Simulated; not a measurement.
# B5K2H6, PBE: a self-consistent calculation at fixed positions

Program: an electronic-structure code (development build), plane waves with its own PAW datasets. The cell is a crystal's, with a point defect. It was generated, and needn't be a real material.

## Input

Lengths are in Å, energies in eV and positions fractional. Keys for the starting density, mixing and convergence are left out.

```yaml
crystal:
  lattice:
    - [-0.031209, 4.451632, 4.399647]
    - [4.450266, -0.036622, 4.40506]
    - [4.472626, 4.479405, -0.058982]
  atoms:
    - { symbol: B, position: [0.86391, 0.131232, 0.145963] }
    - { symbol: B, position: [0.133605, 0.878663, 0.152268] }
    - { symbol: B, position: [0.891645, 0.121067, 0.860809] }
    - { symbol: B, position: [0.132922, 0.147057, 0.859014] }
    - { symbol: B, position: [0.856859, 0.861685, 0.142754] }
    - { symbol: K, position: [0.279522, 0.253793, 0.223367] }
    - { symbol: K, position: [0.745945, 0.740487, 0.757728] }
    - { symbol: H, position: [0.750651, 0.260694, 0.253379] }
    - { symbol: H, position: [0.2549, 0.736265, 0.263023] }
    - { symbol: H, position: [0.24987, 0.75808, 0.751978] }
    - { symbol: H, position: [0.754424, 0.24181, 0.723907] }
    - { symbol: H, position: [0.263506, 0.241165, 0.747109] }
    - { symbol: H, position: [0.750347, 0.73329, 0.274575] }
kpoints:
  mp_grid: { grid: [4, 4, 4], shift: [0.0, 0.0, 0.5] }
magnetization:
  spin_polarized: false
scf:
  occupations: { method: fermi_dirac }
  lower_state_search: "off"
hamiltonian:
  pseudopotentials: { kind: paw }
  xc: pbe
basis:
  ecutwfc: 420
```

## Result

- Free energy: -3946.2422 eV per cell, -303.5571 eV per atom (its zero depends on the PAW datasets)
- Energy extrapolated to zero smearing: -3946.1282 eV per cell
- Valence electrons: 39
- k-points at the start of the run: 32
- Spin: not polarised

Electrons near each atom are the smooth valence density's integral over a sphere (radii in Å: B 1.15, K 1.40, H 0.66). The spheres may overlap, only waves up to 11 Å⁻¹ are summed, and the values aren't ionic charges.

| Atom | Electrons |
|---|---|
| B 1 | 3.76 |
| B 2 | 3.45 |
| B 3 | 3.43 |
| B 4 | 3.64 |
| B 5 | 3.46 |
| K 6 | 7.82 |
| K 7 | 7.81 |
| H 8 | 0.89 |
| H 9 | 0.89 |
| H 10 | 0.50 |
| H 11 | 0.75 |
| H 12 | 0.95 |
| H 13 | 0.90 |

Long-wave Fourier components of the smooth valence density, as its integral over the cell times exp(-iG·r), in electrons:

| h k l | d, Å | Re | Im |
|---|---|---|---|
| 0 0 1 | 5.197 | 8.35 | -1.82 |
| 0 1 0 | 5.162 | 7.24 | -1.75 |
| 1 0 0 | 5.154 | 6.41 | 1.62 |
| 1 1 1 | 5.106 | 7.65 | -2.07 |
| 1 0 1 | 4.484 | -5.37 | 0.08 |
| 0 1 1 | 4.477 | -3.22 | -3.22 |
| 1 1 0 | 4.431 | -5.67 | 0.41 |
| 0 1 -1 | 3.175 | 9.49 | -0.62 |
| 1 -1 0 | 3.171 | 12.1 | 0.67 |
| 1 0 -1 | 3.168 | 10.8 | -0.17 |
| 1 1 2 | 3.165 | 11.0 | -1.04 |
| 1 2 1 | 3.131 | 11.1 | -1.46 |
| 2 1 1 | 3.129 | 9.59 | -0.95 |
| 1 0 2 | 2.713 | -0.88 | -0.68 |

This state isn't known to be the ground state.
